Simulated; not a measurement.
# Si2Al2Sr3, PBE: a self-consistent calculation at fixed positions

Program: an electronic-structure code (development build), plane waves with its own PAW datasets. The cell is strained, with displaced atoms. It was generated, and needn't be a real material.

## Input

Lengths are in Å, energies in eV and positions fractional. Keys for the starting density, mixing and convergence are left out.

```yaml
crystal:
  lattice:
    - [-0.042509, 0.002017, 4.846588]
    - [4.051444, -0.058272, -0.035858]
    - [1.911026, 9.129595, -2.437253]
  atoms:
    - { symbol: Si, position: [0.392384, 0.620574, 0.710572] }
    - { symbol: Si, position: [0.649363, 0.348208, 0.279107] }
    - { symbol: Al, position: [0.416335, 0.013935, 0.832989] }
    - { symbol: Al, position: [0.578858, 0.918118, 0.114071] }
    - { symbol: Sr, position: [0.944219, 0.498213, 0.990792] }
    - { symbol: Sr, position: [0.14045, 0.78997, 0.374575] }
    - { symbol: Sr, position: [0.774439, 0.234656, 0.606998] }
kpoints:
  mp_grid: { grid: [4, 5, 2], shift: [0.5, 0.0, 0.5] }
magnetization:
  spin_polarized: false
scf:
  occupations: { method: gaussian, width: 0.0148 }
  lower_state_search: "off"
hamiltonian:
  pseudopotentials: { kind: paw }
  xc: pbe
basis:
  ecutwfc: 420
```

## Result

- Free energy: -12980.6818 eV per cell, -1854.3831 eV per atom (its zero depends on the PAW datasets)
- Energy extrapolated to zero smearing: -12980.6817 eV per cell
- Valence electrons: 44
- k-points at the start of the run: 20
- Spin: not polarised

Electrons near each atom are the smooth valence density's integral over a sphere (radii in Å: Si 1.40, Al 1.40, Sr 1.40). The spheres may overlap, only waves up to 11 Å⁻¹ are summed, and the values aren't ionic charges.

| Atom | Electrons |
|---|---|
| Si 1 | 3.53 |
| Si 2 | 3.31 |
| Al 3 | 2.40 |
| Al 4 | 2.17 |
| Sr 5 | 8.09 |
| Sr 6 | 8.10 |
| Sr 7 | 8.13 |

Long-wave Fourier components of the smooth valence density, as its integral over the cell times exp(-iG·r), in electrons:

| h k l | d, Å | Re | Im |
|---|---|---|---|
| 0 0 1 | 9.157 | -2.66 | 0.22 |
| 1 0 0 | 4.685 | 5.69 | 4.33 |
| 1 0 -1 | 4.684 | 5.04 | 3.86 |
| 0 0 2 | 4.578 | 3.17 | 0.49 |
| 0 1 0 | 3.979 | -4.40 | 0.01 |
| 0 1 1 | 3.930 | -0.17 | -0.10 |
| 1 0 1 | 3.796 | -1.83 | -1.53 |
| 1 0 -2 | 3.795 | -1.46 | -0.65 |
| 0 1 -1 | 3.421 | -10.1 | 1.61 |
| 0 1 2 | 3.330 | -12.2 | -0.51 |
| 1 -1 -1 | 3.135 | 5.95 | 1.18 |
| 1 1 0 | 3.081 | 6.02 | -0.31 |
| 0 0 3 | 3.052 | 10.8 | 1.46 |
| 1 -1 0 | 2.987 | -12.5 | -3.81 |

This state isn't known to be the ground state.
